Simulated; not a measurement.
# Mn4Ge4Y4, PBE: a self-consistent calculation at fixed positions

Program: an electronic-structure code (development build), plane waves with its own PAW datasets. The cell matches entry 1533963 of the Crystallography Open Database, at 1.007 times its volume per atom.

## Input

Lengths are in Å, energies in eV and positions fractional. Keys for the starting density, mixing and convergence are left out.

```yaml
crystal:
  lattice:
    - [7.060214, 0.0, 0.0]
    - [0.0, 4.117038, 0.0]
    - [0.0, 0.0, 8.189969]
  atoms:
    - { symbol: Mn, position: [0.151, 0.25, 0.053] }
    - { symbol: Mn, position: [0.349, 0.75, 0.553] }
    - { symbol: Mn, position: [0.651, 0.25, 0.447] }
    - { symbol: Mn, position: [0.849, 0.75, 0.947] }
    - { symbol: Ge, position: [0.271, 0.25, 0.369] }
    - { symbol: Ge, position: [0.229, 0.75, 0.869] }
    - { symbol: Ge, position: [0.771, 0.25, 0.131] }
    - { symbol: Ge, position: [0.729, 0.75, 0.631] }
    - { symbol: "Y", position: [0.024, 0.25, 0.683] }
    - { symbol: "Y", position: [0.476, 0.75, 0.183] }
    - { symbol: "Y", position: [0.524, 0.25, 0.817] }
    - { symbol: "Y", position: [0.976, 0.75, 0.317] }
kpoints:
  mp_grid: { grid: [3, 5, 3], shift: [0.5, 0.5, 0.0] }
magnetization:
  spin_polarized: false
scf:
  occupations: { method: fermi_dirac, width: 0.1121 }
  lower_state_search: "off"
hamiltonian:
  pseudopotentials: { kind: paw }
  xc: pbe
basis:
  ecutwfc: 420
```

## Result

- Free energy: -48173.1503 eV per cell, -4014.4292 eV per atom (its zero depends on the PAW datasets)
- Energy extrapolated to zero smearing: -48172.7276 eV per cell
- Valence electrons: 160
- k-points at the start of the run: 12
- Spin: not polarised

Electrons near each atom are the smooth valence density's integral over a sphere (radii in Å: Mn 1.40, Ge 1.40, Y 1.40). The spheres may overlap, only waves up to 11 Å⁻¹ are summed, and the values aren't ionic charges.

| Atom | Electrons |
|---|---|
| Mn 1 | 14.31 |
| Mn 2 | 14.31 |
| Mn 3 | 14.31 |
| Mn 4 | 14.31 |
| Ge 5 | 13.08 |
| Ge 6 | 13.08 |
| Ge 7 | 13.08 |
| Ge 8 | 13.08 |
| Y 9 | 8.91 |
| Y 10 | 8.91 |
| Y 11 | 8.91 |
| Y 12 | 8.91 |

Long-wave Fourier components of the smooth valence density, as the integral over the cell of the density times exp(-iG·r), in electrons:

| h k l | d, Å | Re | Im |
|---|---|---|---|
| 1 0 1 | 5.348 | 19.9 | 0.00 |
| 1 0 -1 | 5.348 | 19.9 | 0.00 |
| 0 0 2 | 4.095 | 16.1 | 0.00 |
| 0 1 1 | 3.678 | -23.2 | 0.00 |
| 0 1 -1 | 3.678 | 23.2 | 0.00 |
| 1 0 2 | 3.542 | 16.2 | 0.00 |
| 1 0 -2 | 3.542 | -16.2 | 0.00 |
| 2 0 0 | 3.530 | -31.8 | 0.00 |
| 1 1 1 | 3.262 | -4.91 | 0.00 |
| 1 1 -1 | 3.262 | -4.91 | 0.00 |
| 1 -1 1 | 3.262 | 4.91 | 0.00 |
| 1 -1 -1 | 3.262 | 4.91 | 0.00 |
| 2 0 1 | 3.242 | 0.54 | 0.00 |
| 2 0 -1 | 3.242 | -0.54 | 0.00 |

This state isn't known to be the ground state. Spin polarisation was switched off, and a magnetic state may lie much lower.
